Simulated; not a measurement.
# K3VO8C, r2SCAN: a self-consistent calculation at fixed positions

Program: an electronic-structure code (development build), plane waves with its own PAW datasets. The cell is disordered. It was generated, and needn't be a real material.

## Input

Lengths are in Å, energies in eV and positions fractional. Keys for the starting density, mixing and convergence are left out.

```yaml
crystal:
  lattice:
    - [4.939651, 0.651117, -0.751215]
    - [0.485743, 7.068871, 0.169115]
    - [-0.473687, 0.762004, 6.298295]
  atoms:
    - { symbol: K, position: [0.063207, 0.608854, 0.640634] }
    - { symbol: K, position: [0.564965, 0.151168, 0.838173] }
    - { symbol: K, position: [0.407827, 0.835865, 0.269999] }
    - { symbol: V, position: [0.869612, 0.086305, 0.399651] }
    - { symbol: O, position: [0.88148, 0.333769, 0.107062] }
    - { symbol: O, position: [0.002857, 0.24013, 0.696637] }
    - { symbol: O, position: [0.25451, 0.883969, 0.831498] }
    - { symbol: O, position: [0.307827, 0.251483, 0.198439] }
    - { symbol: O, position: [0.3544, 0.465503, 0.312981] }
    - { symbol: O, position: [0.098372, 0.158624, 0.989382] }
    - { symbol: O, position: [0.189437, 0.29376, 0.448162] }
    - { symbol: O, position: [0.510282, 0.440779, 0.077785] }
    - { symbol: C, position: [0.570864, 0.711305, 0.77548] }
kpoints:
  mp_grid: { grid: [4, 3, 3], shift: [0.0, 0.0, 0.0] }
magnetization:
  spin_polarized: false
scf:
  occupations: { method: fermi_dirac }
  lower_state_search: "off"
hamiltonian:
  pseudopotentials: { kind: paw }
  xc: r2scan
basis:
  ecutwfc: 500
```

## Result

- Free energy: -12311.5566 eV per cell, -947.0428 eV per atom (its zero depends on the PAW datasets)
- Energy extrapolated to zero smearing: -12311.3756 eV per cell
- Valence electrons: 92
- k-points at the start of the run: 19
- Spin: not polarised

Electrons near each atom are the smooth valence density's integral over a sphere (radii in Å: K 1.40, V 1.40, O 0.95, C 1.06). The spheres may overlap, only waves up to 11 Å⁻¹ are summed, and the values aren't ionic charges.

| Atom | Electrons |
|---|---|
| K 1 | 7.88 |
| K 2 | 7.91 |
| K 3 | 7.87 |
| V 4 | 11.47 |
| O 5 | 5.32 |
| O 6 | 5.38 |
| O 7 | 5.38 |
| O 8 | 5.33 |
| O 9 | 5.34 |
| O 10 | 5.36 |
| O 11 | 5.36 |
| O 12 | 5.30 |
| C 13 | 3.00 |

Long-wave Fourier components of the smooth valence density, as the integral over the cell of the density times exp(-iG·r), in electrons:

| h k l | d, Å | Re | Im |
|---|---|---|---|
| 0 1 0 | 6.835 | 3.82 | -23.3 |
| 0 0 1 | 6.119 | -0.11 | -5.95 |
| 0 1 1 | 5.046 | -8.92 | -1.00 |
| 1 0 0 | 4.802 | 3.66 | -13.5 |
| 1 1 0 | 4.433 | 6.73 | -6.52 |
| 1 0 -1 | 4.309 | -9.23 | -7.56 |
| 0 1 -1 | 4.191 | 7.23 | -7.01 |
| 1 1 -1 | 3.774 | 1.67 | -4.78 |
| 1 -1 0 | 3.566 | 0.67 | 15.3 |
| 1 -1 -1 | 3.529 | -10.7 | -1.49 |
| 1 1 1 | 3.430 | 3.04 | -14.7 |
| 0 2 0 | 3.418 | -10.6 | -3.46 |
| 1 0 1 | 3.404 | -13.8 | 6.30 |
| 0 2 1 | 3.250 | 9.88 | 2.13 |

This state isn't known to be the ground state.
